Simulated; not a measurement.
# Ag3Nd, PBE: a self-consistent calculation at fixed positions

Program: an electronic-structure code (development build), plane waves with its own PAW datasets. The cell is a known structure type with other elements put in, at an estimated volume. It was generated, and needn't be a real material.

## Input

Lengths are in Å, energies in eV and positions fractional. Keys for the starting density, mixing and convergence are left out.

```yaml
crystal:
  lattice:
    - [4.495461, 0.0, 0.0]
    - [0.0, 4.495461, 0.0]
    - [0.0, 0.0, 4.495461]
  atoms:
    - { symbol: Ag, position: [0.0, 0.5, 0.5] }
    - { symbol: Ag, position: [0.5, 0.0, 0.5] }
    - { symbol: Ag, position: [0.5, 0.5, 0.0] }
    - { symbol: Nd, position: [0.0, 0.0, 0.0] }
kpoints:
  mp_grid: { grid: [4, 4, 4], shift: [0.0, 0.0, 0.0] }
magnetization:
  spin_polarized: false
scf:
  occupations: { method: cold, width: 0.1642 }
  lower_state_search: "off"
hamiltonian:
  pseudopotentials: { kind: paw }
  xc: pbe
basis:
  ecutwfc: 420
```

## Result

- Free energy: -30100.7191 eV per cell, -7525.1798 eV per atom (its zero depends on the PAW datasets)
- Energy extrapolated to zero smearing: -30100.6664 eV per cell
- Valence electrons: 71
- k-points at the start of the run: 10
- Spin: not polarised

Electrons near each atom are the smooth valence density's integral over a sphere (radii in Å: Ag 1.40, Nd 1.40). The spheres may overlap, only waves up to 11 Å⁻¹ are summed, and the values aren't ionic charges.

| Atom | Electrons |
|---|---|
| Ag 1 | 18.01 |
| Ag 2 | 18.01 |
| Ag 3 | 18.01 |
| Nd 4 | 11.48 |

Long-wave Fourier components of the smooth valence density, as its integral over the cell times exp(-iG·r), in electrons:

| h k l | d, Å | Re | Im |
|---|---|---|---|
| 0 0 1 | 4.495 | -6.18 | 0.00 |
| 0 1 0 | 4.495 | -6.18 | 0.00 |
| 1 0 0 | 4.495 | -6.18 | 0.00 |
| 0 1 1 | 3.179 | -6.13 | 0.00 |
| 0 1 -1 | 3.179 | -6.13 | 0.00 |
| 1 0 1 | 3.179 | -6.13 | 0.00 |
| 1 0 -1 | 3.179 | -6.13 | 0.00 |
| 1 1 0 | 3.179 | -6.13 | 0.00 |
| 1 -1 0 | 3.179 | -6.13 | 0.00 |
| 1 1 1 | 2.595 | 38.9 | 0.00 |
| 1 1 -1 | 2.595 | 38.9 | 0.00 |
| 1 -1 1 | 2.595 | 38.9 | 0.00 |
| 1 -1 -1 | 2.595 | 38.9 | 0.00 |
| 0 0 2 | 2.248 | 33.1 | 0.00 |

This state isn't known to be the ground state.
